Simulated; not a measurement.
# Ga2Ca2H2, r2SCAN: a self-consistent calculation at fixed positions

Program: an electronic-structure code (development build), plane waves with its own PAW datasets. The cell is a known structure type with other elements put in, at an estimated volume. It was generated, and needn't be a real material.

## Input

Lengths are in Å, energies in eV and positions fractional. Keys for the starting density, mixing and convergence are left out.

```yaml
crystal:
  lattice:
    - [3.478168, 0.0, 0.0]
    - [0.0, 3.478168, 0.0]
    - [0.0, 0.0, 7.363584]
  atoms:
    - { symbol: Ga, position: [0.0, 0.5, 0.0839] }
    - { symbol: Ga, position: [0.5, 0.0, 0.9161] }
    - { symbol: Ca, position: [0.0, 0.5, 0.6503] }
    - { symbol: Ca, position: [0.5, 0.0, 0.3497] }
    - { symbol: H, position: [0.0, 0.5, 0.33] }
    - { symbol: H, position: [0.5, 0.0, 0.67] }
kpoints:
  mp_grid: { grid: [5, 5, 3], shift: [0.5, 0.5, 0.5] }
magnetization:
  spin_polarized: false
scf:
  occupations: { method: fermi_dirac }
  lower_state_search: "off"
hamiltonian:
  pseudopotentials: { kind: paw }
  xc: r2scan
basis:
  ecutwfc: 500
```

## Result

- Free energy: -11255.7543 eV per cell, -1875.9591 eV per atom (its zero depends on the PAW datasets)
- Energy extrapolated to zero smearing: -11255.6946 eV per cell
- Valence electrons: 48
- k-points at the start of the run: 12
- Spin: not polarised

Electrons near each atom are the smooth valence density's integral over a sphere (radii in Å: Ga 1.40, Ca 1.40, H 0.66). The spheres may overlap, only waves up to 11 Å⁻¹ are summed, and the values aren't ionic charges.

| Atom | Electrons |
|---|---|
| Ga 1 | 12.08 |
| Ga 2 | 12.08 |
| Ca 3 | 8.66 |
| Ca 4 | 8.66 |
| H 5 | 0.67 |
| H 6 | 0.67 |

Long-wave Fourier components of the smooth valence density, as its integral over the cell times exp(-iG·r), in electrons:

| h k l | d, Å | Re | Im |
|---|---|---|---|
| 0 0 1 | 7.364 | 9.69 | 0.00 |
| 0 0 2 | 3.682 | 5.15 | 0.00 |
| 0 1 1 | 3.145 | 0.00 | 1.17 |
| 0 1 -1 | 3.145 | 0.00 | -1.17 |
| 1 0 1 | 3.145 | 0.00 | -1.17 |
| 1 0 -1 | 3.145 | 0.00 | 1.17 |
| 0 1 2 | 2.528 | 0.00 | 22.2 |
| 0 1 -2 | 2.528 | 0.00 | -22.2 |
| 1 0 2 | 2.528 | 0.00 | -22.2 |
| 1 0 -2 | 2.528 | 0.00 | 22.2 |
| 1 1 0 | 2.459 | -26.7 | 0.00 |
| 1 -1 0 | 2.459 | -26.7 | 0.00 |
| 0 0 3 | 2.454 | 9.70 | 0.00 |
| 1 1 1 | 2.333 | -7.62 | 0.00 |

This state isn't known to be the ground state.
